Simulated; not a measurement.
# Ni2Na4O4, r2SCAN: a self-consistent calculation at fixed positions

Program: an electronic-structure code (development build), plane waves with its own PAW datasets. The cell is a slab in vacuum. It was generated, and needn't be a real material.

## Input

Lengths are in Å, energies in eV and positions fractional. Keys for the starting density, mixing and convergence are left out.

```yaml
crystal:
  lattice:
    - [5.248299, 0.0, 0.0]
    - [0.771163, 8.635795, 0.0]
    - [0.0, 0.0, 14.404131]
  atoms:
    - { symbol: Ni, position: [0.344754, 0.08065, 0.155486], spin: 2.0 }
    - { symbol: Ni, position: [0.836533, 0.554225, 0.107406], spin: 2.0 }
    - { symbol: Na, position: [0.897819, 0.91543, 0.133123] }
    - { symbol: Na, position: [0.213551, 0.349817, 0.005622] }
    - { symbol: Na, position: [0.330753, 0.684269, 0.029345] }
    - { symbol: Na, position: [0.833251, 0.260027, 0.171592] }
    - { symbol: O, position: [0.074246, 0.671486, 0.157495] }
    - { symbol: O, position: [0.088748, 0.123419, 0.063732] }
    - { symbol: O, position: [0.59536, 0.435267, 0.054577] }
    - { symbol: O, position: [0.482258, 0.935895, 0.064371] }
kpoints:
  mp_grid: { grid: [4, 2, 1], shift: [0.5, 0.5, 0.0] }
magnetization:
  spin_polarized: true
scf:
  occupations: { method: fermi_dirac }
hamiltonian:
  pseudopotentials: { kind: paw }
  xc: r2scan
basis:
  ecutwfc: 500
```

## Result

- Free energy: -19913.9963 eV per cell, -1991.3996 eV per atom (its zero depends on the PAW datasets)
- Energy extrapolated to zero smearing: -19913.9822 eV per cell
- Valence electrons: 96
- k-points at the start of the run: 4
- Spin: collinear
- Total spin moment of the cell: about 4.0 μB

Electrons near each atom are the smooth valence density's integral over a sphere (radii in Å: Ni 1.38, Na 1.40, O 0.95). The spheres may overlap, only waves up to 11 Å⁻¹ are summed, and the values aren't ionic charges. The spin moments are the program's own, from other spheres that don't overlap.

| Atom | Electrons | Spin moment, μB |
|---|---|---|
| Ni 1 | 17.51 | 1.16 |
| Ni 2 | 17.78 | 1.29 |
| Na 3 | 8.37 | 0.00 |
| Na 4 | 8.28 | 0.00 |
| Na 5 | 8.27 | 0.00 |
| Na 6 | 8.30 | 0.00 |
| O 7 | 5.53 | 0.40 |
| O 8 | 5.53 | 0.15 |
| O 9 | 5.54 | 0.31 |
| O 10 | 5.46 | 0.57 |

Long-wave Fourier components of the smooth valence density, as its integral over the cell times exp(-iG·r), in electrons:

| h k l | d, Å | Re | Im |
|---|---|---|---|
| 0 0 1 | 14.404 | 71.3 | -53.7 |
| 0 1 0 | 8.636 | -1.26 | -4.71 |
| 0 1 1 | 7.407 | -8.65 | -7.48 |
| 0 1 -1 | 7.407 | -2.13 | 4.12 |
| 0 0 2 | 7.202 | 18.5 | -68.9 |
| 0 1 2 | 5.531 | -13.6 | -0.73 |
| 0 1 -2 | 5.531 | -12.5 | 7.17 |
| 1 0 0 | 5.228 | 6.99 | -5.47 |
| 1 0 1 | 4.914 | 5.86 | -13.6 |
| 1 0 -1 | 4.914 | 0.38 | 1.28 |
| 0 0 3 | 4.801 | -20.7 | -42.7 |
| 1 1 0 | 4.659 | -14.4 | -15.7 |
| 1 1 1 | 4.433 | -19.2 | -2.26 |
| 1 1 -1 | 4.433 | -0.53 | -21.9 |

This state isn't known to be the ground state.
